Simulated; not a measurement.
# ScF2Ni2, PBE: a self-consistent calculation at fixed positions

Program: an electronic-structure code (development build), plane waves with its own PAW datasets. The cell is a known structure type with other elements put in, then strained and with its atoms displaced. It was generated, and needn't be a real material.

## Input

Lengths are in Å, energies in eV and positions fractional. Keys for the starting density, mixing and convergence are left out.

```yaml
crystal:
  lattice:
    - [-2.1e-05, 3.674516, -0.100298]
    - [3.784246, -2.1e-05, -0.073677]
    - [1.982173, 1.959848, -4.470608]
  atoms:
    - { symbol: Sc, position: [0.056013, 0.999934, 0.004164] }
    - { symbol: F, position: [0.414236, 0.386157, 0.226307] }
    - { symbol: F, position: [0.565699, 0.655707, 0.726026] }
    - { symbol: Ni, position: [0.783797, 0.180102, 0.511143] }
    - { symbol: Ni, position: [0.325149, 0.739631, 0.473957] }
kpoints:
  mp_grid: { grid: [5, 5, 4], shift: [0.5, 0.5, 0.0] }
magnetization:
  spin_polarized: false
scf:
  occupations: { method: fermi_dirac }
  lower_state_search: "off"
hamiltonian:
  pseudopotentials: { kind: paw }
  xc: pbe
basis:
  ecutwfc: 420
```

## Result

- Free energy: -15429.1418 eV per cell, -3085.8284 eV per atom (its zero depends on the PAW datasets)
- Energy extrapolated to zero smearing: -15429.0867 eV per cell
- Valence electrons: 61
- k-points at the start of the run: 51
- Spin: not polarised

Electrons near each atom are the smooth valence density's integral over a sphere (radii in Å: Sc 1.40, F 0.96, Ni 1.38). The spheres may overlap, only waves up to 11 Å⁻¹ are summed, and the values aren't ionic charges.

| Atom | Electrons |
|---|---|
| Sc 1 | 9.41 |
| F 2 | 6.68 |
| F 3 | 6.79 |
| Ni 4 | 17.90 |
| Ni 5 | 18.02 |

Long-wave Fourier components of the smooth valence density, as its integral over the cell times exp(-iG·r), in electrons:

| h k l | d, Å | Re | Im |
|---|---|---|---|
| 0 0 1 | 4.376 | -23.0 | -1.71 |
| 0 1 1 | 3.523 | -3.42 | -0.92 |
| 1 0 1 | 3.453 | 1.66 | -3.76 |
| 0 1 0 | 3.422 | 4.68 | 2.30 |
| 1 0 0 | 3.320 | -7.12 | -1.74 |
| 1 -1 0 | 2.636 | -6.53 | 14.1 |
| 1 1 1 | 2.632 | -9.96 | -0.25 |
| 0 1 2 | 2.356 | 9.81 | 0.42 |
| 1 0 2 | 2.348 | 14.4 | 0.28 |
| 1 1 2 | 2.326 | 25.9 | -2.38 |
| 1 -1 1 | 2.270 | 20.9 | -14.7 |
| 0 1 -1 | 2.267 | 4.25 | -3.08 |
| 1 -1 -1 | 2.246 | 26.1 | -15.1 |
| 1 0 -1 | 2.225 | 13.4 | -3.98 |

This state isn't known to be the ground state.
